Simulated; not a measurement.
# Ba2Cr2O6, r2SCAN: a self-consistent calculation at fixed positions

Program: an electronic-structure code (development build), plane waves with its own PAW datasets. The cell is a known structure type with other elements put in, at an estimated volume. It was generated, and needn't be a real material.

## Input

Lengths are in Å, energies in eV and positions fractional. Keys for the starting density, mixing and convergence are left out.

```yaml
crystal:
  lattice:
    - [-3.93049153, 0.0, 0.0]
    - [0.0, -5.59775277, 5.61501667]
    - [0.0, 2.79887639, 2.80750833]
  atoms:
    - { symbol: Ba, position: [0.0, 0.0, 0.0] }
    - { symbol: Ba, position: [0.0, 0.5, 0.0] }
    - { symbol: Cr, position: [0.5, 0.25395, 0.5079], spin: 3.0 }
    - { symbol: Cr, position: [0.5, 0.75395, 0.5079], spin: -3.0 }
    - { symbol: O, position: [0.0, 0.24605, 0.4921] }
    - { symbol: O, position: [0.0, 0.74605, 0.4921] }
    - { symbol: O, position: [0.5, 0.496855, 0.50251] }
    - { symbol: O, position: [0.5, 0.996855, 0.50251] }
    - { symbol: O, position: [0.5, 0.251255, 0.99371] }
    - { symbol: O, position: [0.5, 0.751255, 0.99371] }
kpoints:
  mp_grid: { grid: [5, 3, 5], shift: [0.0, 0.5, 0.0] }
magnetization:
  spin_polarized: true
scf:
  occupations: { method: fermi_dirac }
hamiltonian:
  pseudopotentials: { kind: paw }
  xc: r2scan
basis:
  ecutwfc: 500
```

## Result

- Free energy: -22116.0493 eV per cell, -2211.6049 eV per atom (its zero depends on the PAW datasets)
- Energy extrapolated to zero smearing: -22115.9541 eV per cell
- Valence electrons: 84
- k-points at the start of the run: 24
- Spin: collinear
- Total spin moment of the cell: about 0.0 μB

Electrons near each atom are the smooth valence density's integral over a sphere (radii in Å: Ba 1.40, Cr 1.40, O 0.95). The spheres may overlap, only waves up to 11 Å⁻¹ are summed, and the values aren't ionic charges. The spin moments are the program's own, from other spheres that don't overlap.

| Atom | Electrons | Spin moment, μB |
|---|---|---|
| Ba 1 | 7.45 | 0.00 |
| Ba 2 | 7.45 | 0.00 |
| Cr 3 | 14.06 | 1.75 |
| Cr 4 | 14.06 | -1.75 |
| O 5 | 5.71 | -0.07 |
| O 6 | 5.71 | 0.07 |
| O 7 | 5.72 | 0.01 |
| O 8 | 5.72 | -0.01 |
| O 9 | 5.71 | -0.06 |
| O 10 | 5.71 | 0.06 |

Long-wave Fourier components of the smooth valence density, as the integral over the cell of the density times exp(-iG·r), in electrons:

| h k l | d, Å | Re | Im |
|---|---|---|---|
| 0 2 0 | 3.964 | -21.1 | 1.13 |
| 0 0 1 | 3.964 | -21.2 | 1.13 |
| 1 0 0 | 3.930 | -21.2 | 0.00 |
| 0 2 1 | 2.808 | 14.7 | -1.34 |
| 0 2 -1 | 2.799 | 14.9 | 0.00 |
| 1 2 0 | 2.791 | 14.8 | -1.80 |
| 1 -2 0 | 2.791 | 14.8 | 1.80 |
| 1 0 1 | 2.791 | 14.8 | -1.80 |
| 1 0 -1 | 2.791 | 14.8 | 1.80 |
| 1 2 1 | 2.285 | 10.0 | 2.59 |
| 1 -2 -1 | 2.285 | 10.0 | -2.59 |
| 1 2 -1 | 2.280 | 9.93 | 0.00 |
| 1 -2 1 | 2.280 | 9.93 | 0.00 |
| 0 4 0 | 1.982 | 32.5 | -0.39 |

This state isn't known to be the ground state.
